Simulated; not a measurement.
# Dy10Ru4, BLYP: a self-consistent calculation at fixed positions

Program: an electronic-structure code (development build), plane waves with its own PAW datasets. The cell matches entry 2106140 of the Crystallography Open Database, at 0.995 times its volume per atom.

## Input

Lengths are in Å, energies in eV and positions fractional. Keys for the starting density, mixing and convergence are left out.

```yaml
crystal:
  lattice:
    - [7.81680817, 3.14005248, 0.0]
    - [7.81680817, -3.14005248, 0.0]
    - [0.91457355, 0.0, -7.18915711]
  atoms:
    - { symbol: Dy, position: [0.2094, 0.977, 0.584] }
    - { symbol: Dy, position: [0.023, 0.7906, 0.916] }
    - { symbol: Dy, position: [0.7906, 0.023, 0.416] }
    - { symbol: Dy, position: [0.977, 0.2094, 0.084] }
    - { symbol: Ru, position: [0.3989, 0.8211, 0.9239] }
    - { symbol: Ru, position: [0.1789, 0.6011, 0.5761] }
    - { symbol: Ru, position: [0.6011, 0.1789, 0.0761] }
    - { symbol: Ru, position: [0.8211, 0.3989, 0.4239] }
    - { symbol: Dy, position: [0.5838, 0.4162, 0.75] }
    - { symbol: Dy, position: [0.4162, 0.5838, 0.25] }
    - { symbol: Dy, position: [0.7943, 0.6411, 0.6857] }
    - { symbol: Dy, position: [0.3589, 0.2057, 0.8143] }
    - { symbol: Dy, position: [0.2057, 0.3589, 0.3143] }
    - { symbol: Dy, position: [0.6411, 0.7943, 0.1857] }
kpoints:
  mp_grid: { grid: [3, 3, 3], shift: [0.5, 0.5, 0.0] }
magnetization:
  spin_polarized: false
scf:
  occupations: { method: fermi_dirac, width: 0.0348 }
  lower_state_search: "off"
hamiltonian:
  pseudopotentials: { kind: paw }
  xc: blyp
basis:
  ecutwfc: 420
```

## Result

- Free energy: -129811.1482 eV per cell, -9272.2249 eV per atom (its zero depends on the PAW datasets)
- Energy extrapolated to zero smearing: -129810.7722 eV per cell
- Valence electrons: 264
- k-points at the start of the run: 10
- Spin: not polarised

Electrons near each atom are the smooth valence density's integral over a sphere (radii in Å: Dy 1.40, Ru 1.40). The spheres may overlap, only waves up to 11 Å⁻¹ are summed, and the values aren't ionic charges.

| Atom | Electrons |
|---|---|
| Dy 1 | 18.01 |
| Dy 2 | 18.01 |
| Dy 3 | 18.01 |
| Dy 4 | 18.01 |
| Ru 5 | 15.26 |
| Ru 6 | 15.26 |
| Ru 7 | 15.26 |
| Ru 8 | 15.26 |
| Dy 9 | 18.07 |
| Dy 10 | 18.07 |
| Dy 11 | 18.01 |
| Dy 12 | 18.01 |
| Dy 13 | 18.01 |
| Dy 14 | 18.01 |

Long-wave Fourier components of the smooth valence density, as its integral over the cell times exp(-iG·r), in electrons:

| h k l | d, Å | Re | Im |
|---|---|---|---|
| 1 1 0 | 7.754 | 8.95 | 0.00 |
| 0 1 0 | 5.821 | -9.79 | 0.00 |
| 1 0 0 | 5.821 | -9.79 | 0.00 |
| 0 1 1 | 4.633 | 5.28 | 0.00 |
| 1 0 1 | 4.633 | -5.28 | 0.00 |
| 0 1 -1 | 4.423 | 33.0 | 0.00 |
| 1 0 -1 | 4.423 | -33.0 | 0.00 |
| 1 2 0 | 3.991 | 1.82 | 0.00 |
| 2 1 0 | 3.991 | 1.82 | 0.00 |
| 2 2 0 | 3.877 | -15.0 | 0.00 |
| 1 2 1 | 3.643 | 7.22 | 0.00 |
| 2 1 1 | 3.643 | -7.22 | 0.00 |
| 0 0 2 | 3.595 | -13.7 | 0.00 |
| 1 1 2 | 3.431 | -2.49 | 0.00 |

This state isn't known to be the ground state.
